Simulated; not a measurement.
# F8Cs2Bi4Na2, PBE: a self-consistent calculation at fixed positions

Program: an electronic-structure code (development build), plane waves with its own PAW datasets. The cell is a known structure type with other elements put in, at an estimated volume. It was generated, and needn't be a real material.

## Input

Lengths are in Å, energies in eV and positions fractional. Keys for the starting density, mixing and convergence are left out.

```yaml
crystal:
  lattice:
    - [3.844142, 0.0, 0.0]
    - [1.922071, -6.70672, 0.0]
    - [0.0, 0.0, -13.749438]
  atoms:
    - { symbol: F, position: [0.2542, 0.4916, 0.6383] }
    - { symbol: F, position: [0.7458, 0.5084, 0.1383] }
    - { symbol: Cs, position: [0.1073, 0.7854, 0.0] }
    - { symbol: Cs, position: [0.8927, 0.2146, 0.5] }
    - { symbol: F, position: [0.0059, 0.9882, 0.7649] }
    - { symbol: F, position: [0.9941, 0.0118, 0.2649] }
    - { symbol: F, position: [0.2576, 0.4848, 0.3566] }
    - { symbol: F, position: [0.7424, 0.5152, 0.8566] }
    - { symbol: Bi, position: [0.37843, 0.24314, 0.81339] }
    - { symbol: Bi, position: [0.62157, 0.75686, 0.31339] }
    - { symbol: Bi, position: [0.64671, 0.70658, 0.70381] }
    - { symbol: Bi, position: [0.35329, 0.29342, 0.20381] }
    - { symbol: F, position: [0.4147, 0.1706, 0.9883] }
    - { symbol: F, position: [0.5853, 0.8294, 0.4883] }
    - { symbol: Na, position: [0.1556, 0.6888, 0.5101] }
    - { symbol: Na, position: [0.8444, 0.3112, 0.0101] }
kpoints:
  mp_grid: { grid: [5, 3, 2], shift: [0.0, 0.5, 0.5] }
magnetization:
  spin_polarized: false
scf:
  occupations: { method: fermi_dirac }
  lower_state_search: "off"
hamiltonian:
  pseudopotentials: { kind: paw }
  xc: pbe
basis:
  ecutwfc: 420
```

## Result

- Free energy: -70370.0427 eV per cell, -4398.1277 eV per atom (its zero depends on the PAW datasets)
- Energy extrapolated to zero smearing: -70369.9388 eV per cell
- Valence electrons: 152
- k-points at the start of the run: 8
- Spin: not polarised

Electrons near each atom are the smooth valence density's integral over a sphere (radii in Å: F 0.96, Cs 1.40, Bi 1.40, Na 1.40). The spheres may overlap, only waves up to 11 Å⁻¹ are summed, and the values aren't ionic charges.

| Atom | Electrons |
|---|---|
| F 1 | 6.65 |
| F 2 | 6.65 |
| Cs 3 | 6.69 |
| Cs 4 | 6.69 |
| F 5 | 6.60 |
| F 6 | 6.60 |
| F 7 | 6.64 |
| F 8 | 6.64 |
| Bi 9 | 12.57 |
| Bi 10 | 12.57 |
| Bi 11 | 12.59 |
| Bi 12 | 12.59 |
| F 13 | 6.68 |
| F 14 | 6.68 |
| Na 15 | 8.52 |
| Na 16 | 8.52 |

Long-wave Fourier components of the smooth valence density, as its integral over the cell times exp(-iG·r), in electrons:

| h k l | d, Å | Re | Im |
|---|---|---|---|
| 0 0 2 | 6.875 | -14.7 | 6.48 |
| 0 1 0 | 6.707 | -15.9 | 0.00 |
| 0 1 1 | 6.028 | -1.63 | -29.0 |
| 0 1 -1 | 6.028 | 1.63 | -29.0 |
| 0 1 2 | 4.801 | -0.38 | 8.24 |
| 0 1 -2 | 4.801 | -0.38 | -8.24 |
| 0 1 3 | 3.784 | 5.31 | 15.1 |
| 0 1 -3 | 3.784 | -5.31 | 15.1 |
| 1 0 0 | 3.695 | -9.75 | 0.00 |
| 1 1 0 | 3.695 | -9.74 | 0.00 |
| 1 0 1 | 3.569 | -0.93 | 6.53 |
| 1 0 -1 | 3.569 | 0.93 | 6.53 |
| 1 1 1 | 3.569 | 0.93 | -6.53 |
| 1 1 -1 | 3.569 | -0.93 | -6.53 |

This state isn't known to be the ground state.
